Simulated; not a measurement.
# TeRu3O6, a composed functional: a self-consistent calculation at fixed positions

Program: an electronic-structure code (development build), plane waves with its own PAW datasets. The cell is a known structure type with other elements put in, then strained and with its atoms displaced. It was generated, and needn't be a real material.

## Input

Lengths are in Å, energies in eV and positions fractional. Keys for the starting density, mixing and convergence are left out.

```yaml
crystal:
  lattice:
    - [2.658111, 4.62305, 0.023736]
    - [-2.694707, 4.644179, 0.014329]
    - [-2.674058, 1.57484, 4.860366]
  atoms:
    - { symbol: Te, position: [0.712995, 0.582463, 0.161332] }
    - { symbol: Ru, position: [0.50186, 0.980159, 0.503039] }
    - { symbol: Ru, position: [0.199902, 0.578944, 0.642843] }
    - { symbol: Ru, position: [0.030504, 0.93416, 0.045888] }
    - { symbol: O, position: [0.912527, 0.469707, 0.862319] }
    - { symbol: O, position: [0.619896, 0.058856, 0.845658] }
    - { symbol: O, position: [0.319208, 0.755341, 0.876132] }
    - { symbol: O, position: [0.421782, 0.750342, 0.334888] }
    - { symbol: O, position: [0.81923, 0.074918, 0.344077] }
    - { symbol: O, position: [0.076293, 0.484646, 0.352416] }
kpoints:
  mp_grid: { grid: [3, 3, 2], shift: [0, 0, 0] }
magnetization:
  spin_polarized: false
scf:
  occupations: { method: fermi_dirac }
hamiltonian:
  pseudopotentials: { kind: paw }
  xc: { exchange: pbe, correlation: pbe, exx: { coeff: 0.231 } }
basis:
  ecutwfc: 420
```

## Result

The hybrid ran on the mesh above. Its free energy and density were then corrected to a 4×5×4 mesh, by adding the change that a PBE run showed between the two meshes.

- Free energy: -28014.6825 eV per cell, -2801.4683 eV per atom (its zero depends on the PAW datasets)
- Valence electrons: 100
- k-points at the start of the run: 10
- Spin: not polarised

Electrons near each atom are the smooth valence density's integral over a sphere (radii in Å: Te 1.40, Ru 1.40, O 0.95). The spheres may overlap, only waves up to 11 Å⁻¹ are summed, and the values aren't ionic charges.

| Atom | Electrons |
|---|---|
| Te 1 | 14.53 |
| Ru 2 | 14.93 |
| Ru 3 | 15.01 |
| Ru 4 | 15.35 |
| O 5 | 5.63 |
| O 6 | 5.66 |
| O 7 | 5.72 |
| O 8 | 5.80 |
| O 9 | 5.68 |
| O 10 | 5.78 |

Long-wave Fourier components of the smooth valence density, as its integral over the cell times exp(-iG·r), in electrons:

| h k l | d, Å | Re | Im |
|---|---|---|---|
| 0 0 1 | 4.859 | -0.55 | -4.80 |
| 0 1 1 | 4.432 | 2.43 | 1.30 |
| 1 0 0 | 4.412 | 1.54 | -1.03 |
| 1 1 0 | 4.405 | -1.07 | 1.60 |
| 1 1 1 | 3.925 | 1.94 | -13.1 |
| 0 1 0 | 3.919 | 1.80 | 21.6 |
| 1 0 -1 | 3.889 | 1.18 | 11.9 |
| 1 0 1 | 2.871 | 25.1 | 7.46 |
| 0 1 2 | 2.870 | 26.9 | 9.92 |
| 1 1 -1 | 2.853 | 27.4 | -6.75 |
| 1 2 1 | 2.685 | 22.6 | 2.40 |
| 1 -1 -1 | 2.676 | 22.2 | -1.22 |
| 2 1 0 | 2.666 | 21.3 | 0.89 |
| 1 1 2 | 2.477 | 1.64 | -1.71 |

This state isn't known to be the ground state.
